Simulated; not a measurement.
# Cu2Ge2Sc2, r2SCAN: a self-consistent calculation at fixed positions

Program: an electronic-structure code (development build), plane waves with its own PAW datasets. The cell is a known structure type with other elements put in, then strained and with its atoms displaced. It was generated, and needn't be a real material.

## Input

Lengths are in Å, energies in eV and positions fractional. Keys for the starting density, mixing and convergence are left out.

```yaml
crystal:
  lattice:
    - [4.042239, -0.017025, -0.023718]
    - [-2.035864, 3.459125, 0.048807]
    - [-0.043644, 0.07851, 7.330455]
  atoms:
    - { symbol: Cu, position: [0.34679, 0.687351, 0.245073] }
    - { symbol: Cu, position: [0.676479, 0.344123, 0.751402] }
    - { symbol: Ge, position: [0.34357, 0.669077, 0.751116] }
    - { symbol: Ge, position: [0.676894, 0.34034, 0.247057] }
    - { symbol: Sc, position: [0.993199, 0.984678, 0.00097] }
    - { symbol: Sc, position: [0.984676, 0.98359, 0.505593] }
kpoints:
  mp_grid: { grid: [5, 5, 3], shift: [0.5, 0.5, 0.5] }
magnetization:
  spin_polarized: false
scf:
  occupations: { method: fermi_dirac }
  lower_state_search: "off"
hamiltonian:
  pseudopotentials: { kind: paw }
  xc: r2scan
basis:
  ecutwfc: 500
```

## Result

- Free energy: -26153.2025 eV per cell, -4358.8671 eV per atom (its zero depends on the PAW datasets)
- Energy extrapolated to zero smearing: -26153.1639 eV per cell
- Valence electrons: 88
- k-points at the start of the run: 38
- Spin: not polarised

Electrons near each atom are the smooth valence density's integral over a sphere (radii in Å: Cu 1.40, Ge 1.40, Sc 1.40). The spheres may overlap, only waves up to 11 Å⁻¹ are summed, and the values aren't ionic charges.

| Atom | Electrons |
|---|---|
| Cu 1 | 18.96 |
| Cu 2 | 18.96 |
| Ge 3 | 13.38 |
| Ge 4 | 13.37 |
| Sc 5 | 9.38 |
| Sc 6 | 9.37 |

Long-wave Fourier components of the smooth valence density, as the integral over the cell of the density times exp(-iG·r), in electrons:

| h k l | d, Å | Re | Im |
|---|---|---|---|
| 0 0 1 | 7.329 | 1.06 | 0.29 |
| 0 0 2 | 3.664 | -38.5 | -1.57 |
| 1 -1 0 | 3.500 | -12.3 | -0.49 |
| 1 0 0 | 3.475 | -12.3 | 2.84 |
| 0 1 0 | 3.450 | -11.4 | 3.19 |
| 1 -1 -1 | 3.185 | -8.48 | -1.60 |
| 0 1 1 | 3.147 | 8.56 | -1.73 |
| 1 0 1 | 3.141 | -8.69 | 0.44 |
| 1 0 -1 | 3.139 | 7.88 | -1.45 |
| 1 -1 1 | 3.133 | 7.59 | 1.32 |
| 0 1 -1 | 3.096 | -9.28 | 2.08 |
| 1 -1 -2 | 2.558 | 32.7 | -0.24 |
| 0 1 2 | 2.539 | 32.8 | -0.59 |
| 1 0 2 | 2.522 | 32.3 | -0.83 |

This state isn't known to be the ground state.
